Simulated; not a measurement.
# Bi2Pd2I4Br2, r2SCAN: a self-consistent calculation at fixed positions

Program: an electronic-structure code (development build), plane waves with its own PAW datasets. The cell is a known structure type with other elements put in, then strained and with its atoms displaced. It was generated, and needn't be a real material.

## Input

Lengths are in Å, energies in eV and positions fractional. Keys for the starting density, mixing and convergence are left out.

```yaml
crystal:
  lattice:
    - [5.106776, 0.009425, -0.029221]
    - [0.025437, 14.497341, -0.563803]
    - [-0.211426, -0.190132, 4.997944]
  atoms:
    - { symbol: Bi, position: [0.989541, 0.009199, 0.496834] }
    - { symbol: Bi, position: [0.995511, 0.504028, 0.560283] }
    - { symbol: Pd, position: [0.31768, 0.255237, 0.51416] }
    - { symbol: Pd, position: [0.599171, 0.755512, 0.450879] }
    - { symbol: I, position: [0.944505, 0.137605, 0.027168] }
    - { symbol: I, position: [0.00019, 0.64052, 0.970688] }
    - { symbol: I, position: [0.964418, 0.840304, 0.977493] }
    - { symbol: I, position: [0.044485, 0.381159, 0.989872] }
    - { symbol: Br, position: [0.477917, 0.001353, 0.439193] }
    - { symbol: Br, position: [0.473663, 0.488333, 0.556273] }
kpoints:
  mp_grid: { grid: [4, 2, 4], shift: [0.0, 0.5, 0.0] }
magnetization:
  spin_polarized: false
scf:
  occupations: { method: fermi_dirac, width: 0.0264 }
  lower_state_search: "off"
hamiltonian:
  pseudopotentials: { kind: paw }
  xc: r2scan
basis:
  ecutwfc: 500
```

## Result

- Free energy: -74487.3118 eV per cell, -7448.7312 eV per atom (its zero depends on the PAW datasets)
- Energy extrapolated to zero smearing: -74487.3096 eV per cell
- Valence electrons: 148
- k-points at the start of the run: 16
- Spin: not polarised

Electrons near each atom are the smooth valence density's integral over a sphere (radii in Å: Bi 1.40, Pd 1.40, I 1.40, Br 1.40). The spheres may overlap, only waves up to 11 Å⁻¹ are summed, and the values aren't ionic charges.

| Atom | Electrons |
|---|---|
| Bi 1 | 12.69 |
| Bi 2 | 12.86 |
| Pd 3 | 16.94 |
| Pd 4 | 16.95 |
| I 5 | 15.04 |
| I 6 | 15.15 |
| I 7 | 15.05 |
| I 8 | 15.09 |
| Br 9 | 6.26 |
| Br 10 | 6.30 |

Long-wave Fourier components of the smooth valence density, as its integral over the cell times exp(-iG·r), in electrons:

| h k l | d, Å | Re | Im |
|---|---|---|---|
| 0 1 0 | 14.465 | -2.99 | 1.89 |
| 0 2 0 | 7.233 | -5.96 | -0.06 |
| 1 0 0 | 5.101 | 47.6 | -1.53 |
| 0 0 1 | 4.986 | -6.41 | 3.58 |
| 0 1 -1 | 4.829 | -4.43 | 14.5 |
| 0 3 0 | 4.822 | -4.85 | -11.7 |
| 1 1 0 | 4.811 | -27.2 | 5.75 |
| 1 -1 0 | 4.810 | 21.1 | 11.6 |
| 0 1 1 | 4.606 | -1.97 | -6.95 |
| 0 2 -1 | 4.260 | -6.87 | -7.04 |
| 1 2 0 | 4.169 | 26.2 | -2.15 |
| 1 -2 0 | 4.168 | 14.9 | 6.41 |
| 0 2 1 | 3.965 | -10.2 | 4.22 |
| 1 0 -1 | 3.654 | 45.9 | -0.62 |

This state isn't known to be the ground state.
